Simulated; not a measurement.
# SbO2La2, PBE: a self-consistent calculation at fixed positions

Program: an electronic-structure code (development build), plane waves with its own PAW datasets. The cell is a known structure type with other elements put in, at an estimated volume. It was generated, and needn't be a real material.

## Input

Lengths are in Å, energies in eV and positions fractional. Keys for the starting density, mixing and convergence are left out.

```yaml
crystal:
  lattice:
    - [0.0, 3.968083, 0.0]
    - [3.968083, 0.0, 0.0]
    - [1.984041, 1.984041, -6.277608]
  atoms:
    - { symbol: Sb, position: [0.0, 0.0, 0.0] }
    - { symbol: O, position: [0.25, 0.75, 0.5] }
    - { symbol: O, position: [0.75, 0.25, 0.5] }
    - { symbol: La, position: [0.33969, 0.33969, 0.32062] }
    - { symbol: La, position: [0.66031, 0.66031, 0.67938] }
kpoints:
  mp_grid: { grid: [5, 5, 3], shift: [0.0, 0.0, 0.5] }
magnetization:
  spin_polarized: false
scf:
  occupations: { method: fermi_dirac }
  lower_state_search: "off"
hamiltonian:
  pseudopotentials: { kind: paw }
  xc: pbe
basis:
  ecutwfc: 420
```

## Result

- Free energy: -20127.3528 eV per cell, -4025.4706 eV per atom (its zero depends on the PAW datasets)
- Energy extrapolated to zero smearing: -20127.3222 eV per cell
- Valence electrons: 49
- k-points at the start of the run: 24
- Spin: not polarised

Electrons near each atom are the smooth valence density's integral over a sphere (radii in Å: Sb 1.40, O 0.95, La 1.40). The spheres may overlap, only waves up to 11 Å⁻¹ are summed, and the values aren't ionic charges.

| Atom | Electrons |
|---|---|
| Sb 1 | 13.15 |
| O 2 | 5.79 |
| O 3 | 5.79 |
| La 4 | 8.46 |
| La 5 | 8.46 |

Long-wave Fourier components of the smooth valence density, as its integral over the cell times exp(-iG·r), in electrons:

| h k l | d, Å | Re | Im |
|---|---|---|---|
| 0 0 1 | 6.278 | -5.55 | 0.00 |
| 0 1 0 | 3.784 | 4.58 | 0.00 |
| 0 1 1 | 3.784 | 4.58 | 0.00 |
| 1 0 0 | 3.784 | 4.58 | 0.00 |
| 1 0 1 | 3.784 | 4.58 | 0.00 |
| 0 0 2 | 3.139 | 13.0 | 0.00 |
| 0 1 2 | 2.880 | 16.1 | 0.00 |
| 0 1 -1 | 2.880 | 16.1 | 0.00 |
| 1 0 2 | 2.880 | 16.1 | 0.00 |
| 1 0 -1 | 2.880 | 16.1 | 0.00 |
| 1 -1 0 | 2.806 | 6.87 | 0.00 |
| 1 1 1 | 2.806 | 6.87 | 0.00 |
| 1 1 0 | 2.562 | 13.1 | 0.00 |
| 1 1 2 | 2.562 | 13.1 | 0.00 |

This state isn't known to be the ground state.
